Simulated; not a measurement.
# Y2Rh2O7, a composed functional: a self-consistent calculation at fixed positions

Program: an electronic-structure code (development build), plane waves with its own PAW datasets. The cell is a known structure type with other elements put in, at an estimated volume. It was generated, and needn't be a real material.

## Input

Lengths are in Å, energies in eV and positions fractional. Keys for the starting density, mixing and convergence are left out.

```yaml
crystal:
  lattice:
    - [3.37699343, 4.40597149, 0.0]
    - [3.37699343, -4.40597149, 0.0]
    - [0.94268818, 0.0, -4.54249296]
  atoms:
    - { symbol: "Y", position: [0.30629, 0.69371, 0.0] }
    - { symbol: "Y", position: [0.69371, 0.30629, 0.0] }
    - { symbol: Rh, position: [0.21793, 0.21793, 0.58666] }
    - { symbol: Rh, position: [0.78207, 0.78207, 0.41334] }
    - { symbol: O, position: [0.0, 0.0, 0.5] }
    - { symbol: O, position: [0.3796, 0.3796, 0.2845] }
    - { symbol: O, position: [0.6204, 0.6204, 0.7155] }
    - { symbol: O, position: [0.38517, 0.08623, 0.7777] }
    - { symbol: O, position: [0.91377, 0.61483, 0.2223] }
    - { symbol: O, position: [0.61483, 0.91377, 0.2223] }
    - { symbol: O, position: [0.08623, 0.38517, 0.7777] }
kpoints:
  mp_grid: { grid: [4, 4, 4], shift: [0.5, 0.5, 0.5] }
magnetization:
  spin_polarized: false
scf:
  occupations: { method: cold, width: 0.0338 }
  lower_state_search: "off"
hamiltonian:
  pseudopotentials: { kind: paw }
  xc:
    exchange: { pbe: { weight: 1.0, kappa: 0.767, mu: 0.1651 } }
    correlation: { pbe: { weight: 1.0, beta: 0.0552 } }
basis:
  ecutwfc: 420
```

## Result

- Free energy: -24301.0821 eV per cell, -2209.1893 eV per atom (its zero depends on the PAW datasets)
- Energy extrapolated to zero smearing: -24301.0819 eV per cell
- Valence electrons: 98
- k-points at the start of the run: 20
- Spin: not polarised

Electrons near each atom are the smooth valence density's integral over a sphere (radii in Å: Y 1.40, Rh 1.40, O 0.95). The spheres may overlap, only waves up to 11 Å⁻¹ are summed, and the values aren't ionic charges.

| Atom | Electrons |
|---|---|
| Y 1 | 9.25 |
| Y 2 | 9.25 |
| Rh 3 | 20.43 |
| Rh 4 | 20.43 |
| O 5 | 6.39 |
| O 6 | 6.10 |
| O 7 | 6.10 |
| O 8 | 6.06 |
| O 9 | 6.06 |
| O 10 | 6.06 |
| O 11 | 6.06 |

Long-wave Fourier components of the smooth valence density, as its integral over the cell times exp(-iG·r), in electrons:

| h k l | d, Å | Re | Im |
|---|---|---|---|
| 0 1 0 | 5.289 | -1.50 | 0.00 |
| 1 0 0 | 5.289 | -1.50 | 0.00 |
| 0 0 1 | 4.543 | -11.6 | 0.00 |
| 1 -1 0 | 4.406 | 24.7 | 0.00 |
| 0 1 1 | 3.761 | 5.32 | 0.00 |
| 1 0 1 | 3.761 | 5.32 | 0.00 |
| 1 1 0 | 3.307 | -22.6 | 0.00 |
| 0 1 -1 | 3.199 | -26.5 | 0.00 |
| 1 0 -1 | 3.199 | -26.5 | 0.00 |
| 1 -1 1 | 3.163 | -34.9 | 0.00 |
| 1 -1 -1 | 3.163 | -34.9 | 0.00 |
| 1 1 1 | 2.977 | 35.4 | 0.00 |
| 1 -2 0 | 2.684 | 8.56 | 0.00 |
| 2 -1 0 | 2.684 | 8.56 | 0.00 |

This state isn't known to be the ground state.
